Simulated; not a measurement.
# Cs2YCl6Na, r2SCAN: a self-consistent calculation at fixed positions

Program: an electronic-structure code (development build), plane waves with its own PAW datasets. The cell matches entry 4344487 of the Crystallography Open Database, at 1.020 times its volume per atom.

## Input

Lengths are in Å, energies in eV and positions fractional. Keys for the starting density, mixing and convergence are left out.

```yaml
crystal:
  lattice:
    - [0.0, 5.404555, 5.404555]
    - [5.404555, 0.0, 5.404555]
    - [5.404555, 5.404555, 0.0]
  atoms:
    - { symbol: Cs, position: [0.25, 0.25, 0.25] }
    - { symbol: Cs, position: [0.75, 0.75, 0.75] }
    - { symbol: "Y", position: [0.0, 0.0, 0.0] }
    - { symbol: Cl, position: [0.7561, 0.2439, 0.2439] }
    - { symbol: Cl, position: [0.2439, 0.7561, 0.2439] }
    - { symbol: Cl, position: [0.2439, 0.7561, 0.7561] }
    - { symbol: Cl, position: [0.7561, 0.2439, 0.7561] }
    - { symbol: Cl, position: [0.2439, 0.2439, 0.7561] }
    - { symbol: Cl, position: [0.7561, 0.7561, 0.2439] }
    - { symbol: Na, position: [0.5, 0.5, 0.5] }
kpoints:
  mp_grid: { grid: [3, 3, 3], shift: [0.0, 0.0, 0.0] }
magnetization:
  spin_polarized: false
scf:
  occupations: { method: fermi_dirac }
  lower_state_search: "off"
hamiltonian:
  pseudopotentials: { kind: paw }
  xc: r2scan
basis:
  ecutwfc: 500
```

## Result

- Free energy: -23246.0728 eV per cell, -2324.6073 eV per atom (its zero depends on the PAW datasets)
- Energy extrapolated to zero smearing: -23246.0728 eV per cell
- Valence electrons: 80
- k-points at the start of the run: 4
- Spin: not polarised

Electrons near each atom are the smooth valence density's integral over a sphere (radii in Å: Cs 1.40, Y 1.40, Cl 1.28, Na 1.40). The spheres may overlap, only waves up to 11 Å⁻¹ are summed, and the values aren't ionic charges.

| Atom | Electrons |
|---|---|
| Cs 1 | 6.67 |
| Cs 2 | 6.67 |
| Y 3 | 8.77 |
| Cl 4 | 6.26 |
| Cl 5 | 6.26 |
| Cl 6 | 6.26 |
| Cl 7 | 6.26 |
| Cl 8 | 6.26 |
| Cl 9 | 6.26 |
| Na 10 | 8.25 |

Long-wave Fourier components of the smooth valence density, as its integral over the cell times exp(-iG·r), in electrons:

| h k l | d, Å | Re | Im |
|---|---|---|---|
| 0 0 1 | 6.241 | 2.01 | 0.00 |
| 0 1 0 | 6.241 | 2.01 | 0.00 |
| 1 0 0 | 6.241 | 2.01 | 0.00 |
| 1 1 1 | 6.241 | 2.01 | 0.00 |
| 0 1 1 | 5.405 | 15.4 | 0.00 |
| 1 0 1 | 5.405 | 15.4 | 0.00 |
| 1 1 0 | 5.405 | 15.4 | 0.00 |
| 0 1 -1 | 3.822 | 13.2 | 0.00 |
| 1 0 -1 | 3.822 | 13.2 | 0.00 |
| 1 1 2 | 3.822 | 13.2 | 0.00 |
| 1 -1 0 | 3.822 | 13.2 | 0.00 |
| 1 2 1 | 3.822 | 13.2 | 0.00 |
| 2 1 1 | 3.822 | 13.2 | 0.00 |
| 0 1 2 | 3.259 | -1.51 | 0.00 |

This state isn't known to be the ground state.
